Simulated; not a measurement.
# Sn2O2, a composed functional: a self-consistent calculation at fixed positions

Program: an electronic-structure code (development build), plane waves with its own PAW datasets. The cell matches entry 1100021 of the Crystallography Open Database, at 1.011 times its volume per atom.

## Input

Lengths are in Å, energies in eV and positions fractional. Keys for the starting density, mixing and convergence are left out.

```yaml
crystal:
  lattice:
    - [3.811996, 0.0, 0.0]
    - [0.0, 3.811996, 0.0]
    - [0.0, 0.0, 4.85787138]
  atoms:
    - { symbol: Sn, position: [0.5, 0.0, 0.2369] }
    - { symbol: Sn, position: [0.0, 0.5, 0.7631] }
    - { symbol: O, position: [0.0, 0.0, 0.0] }
    - { symbol: O, position: [0.5, 0.5, 0.0] }
kpoints:
  mp_grid: { grid: [5, 5, 4], shift: [0.0, 0.0, 0.5] }
magnetization:
  spin_polarized: false
scf:
  occupations: { method: fermi_dirac }
  lower_state_search: "off"
hamiltonian:
  pseudopotentials: { kind: paw }
  xc: { exchange: r2scan, correlation: pbe }
basis:
  ecutwfc: 500
```

## Result

- Free energy: -13214.1009 eV per cell, -3303.5252 eV per atom (its zero depends on the PAW datasets)
- Energy extrapolated to zero smearing: -13214.1004 eV per cell
- Valence electrons: 40
- k-points at the start of the run: 12
- Spin: not polarised

Electrons near each atom are the smooth valence density's integral over a sphere (radii in Å: Sn 1.40, O 0.95). The spheres may overlap, only waves up to 11 Å⁻¹ are summed, and the values aren't ionic charges.

| Atom | Electrons |
|---|---|
| Sn 1 | 12.16 |
| Sn 2 | 12.16 |
| O 3 | 5.75 |
| O 4 | 5.75 |

Long-wave Fourier components of the smooth valence density, as its integral over the cell times exp(-iG·r), in electrons:

| h k l | d, Å | Re | Im |
|---|---|---|---|
| 0 0 1 | 4.858 | 12.4 | 0.00 |
| 0 1 1 | 2.999 | 0.00 | -16.2 |
| 0 1 -1 | 2.999 | 0.00 | 16.2 |
| 1 0 1 | 2.999 | 0.00 | 16.2 |
| 1 0 -1 | 2.999 | 0.00 | -16.2 |
| 1 1 0 | 2.696 | -6.42 | 0.00 |
| 1 -1 0 | 2.696 | -6.42 | 0.00 |
| 0 0 2 | 2.429 | -5.25 | 0.00 |
| 1 1 1 | 2.357 | 6.61 | 0.00 |
| 1 1 -1 | 2.357 | 6.61 | 0.00 |
| 1 -1 1 | 2.357 | 6.61 | 0.00 |
| 1 -1 -1 | 2.357 | 6.61 | 0.00 |
| 0 1 2 | 2.048 | 0.00 | -1.67 |
| 0 1 -2 | 2.048 | 0.00 | 1.67 |

This state isn't known to be the ground state.
